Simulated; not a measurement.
# B4Co2NdLa2Br2, PBE: a self-consistent calculation at fixed positions

Program: an electronic-structure code (development build), plane waves with its own PAW datasets. The cell is a stack of two films. It was generated, and needn't be a real material.

## Input

Lengths are in Å, energies in eV and positions fractional. Keys for the starting density, mixing and convergence are left out.

```yaml
crystal:
  lattice:
    - [3.952012, -0.053878, -0.112637]
    - [0.053878, -3.821366, 0.04473]
    - [-0.378078, -0.150141, 13.096575]
  atoms:
    - { symbol: B, position: [0.049988, 0.723483, 0.041534] }
    - { symbol: B, position: [0.544684, 0.211117, 0.209211] }
    - { symbol: Co, position: [0.045186, 0.232012, 0.126952] }
    - { symbol: Co, position: [0.556146, 0.729015, 0.126505] }
    - { symbol: Nd, position: [0.053278, 0.722087, 0.293844] }
    - { symbol: B, position: [0.497182, 0.765033, 0.681764] }
    - { symbol: B, position: [0.998816, 0.259105, 0.677799] }
    - { symbol: La, position: [0.507548, 0.263314, 0.781285] }
    - { symbol: La, position: [0.004603, 0.757557, 0.580707] }
    - { symbol: Br, position: [0.487241, 0.253856, 0.452784] }
    - { symbol: Br, position: [0.982997, 0.768832, 0.909263] }
kpoints:
  mp_grid: { grid: [5, 5, 2], shift: [0.0, 0.0, 0.0] }
magnetization:
  spin_polarized: false
scf:
  occupations: { method: fermi_dirac }
  lower_state_search: "off"
hamiltonian:
  pseudopotentials: { kind: paw }
  xc: pbe
basis:
  ecutwfc: 420
```

## Result

- Free energy: -36269.6178 eV per cell, -3297.2380 eV per atom (its zero depends on the PAW datasets)
- Energy extrapolated to zero smearing: -36269.2417 eV per cell
- Valence electrons: 96
- k-points at the start of the run: 26
- Spin: not polarised

Electrons near each atom are the smooth valence density's integral over a sphere (radii in Å: B 1.15, Co 1.39, Nd 1.40, La 1.40, Br 1.40). The spheres may overlap, only waves up to 11 Å⁻¹ are summed, and the values aren't ionic charges.

| Atom | Electrons |
|---|---|
| B 1 | 3.10 |
| B 2 | 2.62 |
| Co 3 | 16.74 |
| Co 4 | 16.71 |
| Nd 5 | 11.55 |
| B 6 | 2.92 |
| B 7 | 2.91 |
| La 8 | 8.70 |
| La 9 | 8.73 |
| Br 10 | 6.13 |
| Br 11 | 6.44 |

Long-wave Fourier components of the smooth valence density, as its integral over the cell times exp(-iG·r), in electrons:

| h k l | d, Å | Re | Im |
|---|---|---|---|
| 0 0 1 | 13.078 | 13.0 | -18.1 |
| 0 0 2 | 6.539 | -10.3 | -28.1 |
| 0 0 3 | 4.359 | -17.6 | -12.5 |
| 1 0 0 | 3.946 | 8.31 | -1.81 |
| 1 0 -1 | 3.840 | 2.47 | 8.06 |
| 0 1 0 | 3.819 | -1.36 | 8.12 |
| 1 0 1 | 3.719 | -1.79 | -4.16 |
| 0 1 1 | 3.691 | 6.09 | 1.40 |
| 0 1 -1 | 3.643 | -5.71 | -1.01 |
| 1 0 -2 | 3.468 | 0.65 | 2.61 |
| 0 1 2 | 3.334 | 2.04 | 1.41 |
| 1 0 2 | 3.295 | 3.80 | -0.58 |
| 0 0 4 | 3.269 | -21.5 | -4.12 |
| 0 1 -2 | 3.264 | 0.16 | 2.37 |

This state isn't known to be the ground state.
